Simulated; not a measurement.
# Al2Li2Ge2, r2SCAN: a self-consistent calculation at fixed positions

Program: an electronic-structure code (development build), plane waves with its own PAW datasets. The cell is a known structure type with other elements put in, then strained and with its atoms displaced. It was generated, and needn't be a real material.

## Input

Lengths are in Å, energies in eV and positions fractional. Keys for the starting density, mixing and convergence are left out.

```yaml
crystal:
  lattice:
    - [3.845566, 0.065466, -0.002813]
    - [0.065466, 3.926802, 0.083603]
    - [-0.004801, 0.142701, 6.482234]
  atoms:
    - { symbol: Al, position: [0.004009, 0.011723, 0.980873] }
    - { symbol: Al, position: [0.497055, 0.466949, 0.984215] }
    - { symbol: Li, position: [0.50394, 0.954732, 0.647456] }
    - { symbol: Li, position: [0.977917, 0.452901, 0.342205] }
    - { symbol: Ge, position: [0.522198, 0.995837, 0.154843] }
    - { symbol: Ge, position: [0.019586, 0.492848, 0.781628] }
kpoints:
  mp_grid: { grid: [5, 5, 3], shift: [0.0, 0.0, 0.5] }
magnetization:
  spin_polarized: false
scf:
  occupations: { method: fermi_dirac }
  lower_state_search: "off"
hamiltonian:
  pseudopotentials: { kind: paw }
  xc: r2scan
basis:
  ecutwfc: 500
```

## Result

- Free energy: -10095.4883 eV per cell, -1682.5814 eV per atom (its zero depends on the PAW datasets)
- Energy extrapolated to zero smearing: -10095.4796 eV per cell
- Valence electrons: 40
- k-points at the start of the run: 38
- Spin: not polarised

Electrons near each atom are the smooth valence density's integral over a sphere (radii in Å: Al 1.40, Li 1.40, Ge 1.40). The spheres may overlap, only waves up to 11 Å⁻¹ are summed, and the values aren't ionic charges.

| Atom | Electrons |
|---|---|
| Al 1 | 2.92 |
| Al 2 | 2.94 |
| Li 3 | 2.57 |
| Li 4 | 2.49 |
| Ge 5 | 13.80 |
| Ge 6 | 13.61 |

Long-wave Fourier components of the smooth valence density, as the integral over the cell of the density times exp(-iG·r), in electrons:

| h k l | d, Å | Re | Im |
|---|---|---|---|
| 0 0 1 | 6.478 | 11.0 | 2.37 |
| 0 1 0 | 3.922 | 0.05 | -0.56 |
| 1 0 0 | 3.844 | -0.01 | 0.47 |
| 0 1 1 | 3.421 | 3.57 | -16.2 |
| 1 0 -1 | 3.309 | -6.30 | -15.1 |
| 1 0 1 | 3.302 | -1.01 | 15.8 |
| 0 1 -1 | 3.293 | 3.93 | 15.4 |
| 0 0 2 | 3.239 | -13.1 | -5.32 |
| 1 1 0 | 2.793 | -21.2 | 0.66 |
| 1 -1 0 | 2.700 | -20.8 | 3.81 |
| 1 1 1 | 2.592 | -4.60 | 0.03 |
| 0 1 2 | 2.552 | 6.37 | -14.4 |
| 1 1 -1 | 2.538 | -4.48 | 2.74 |
| 1 -1 -1 | 2.521 | -3.98 | 1.83 |

This state isn't known to be the ground state.
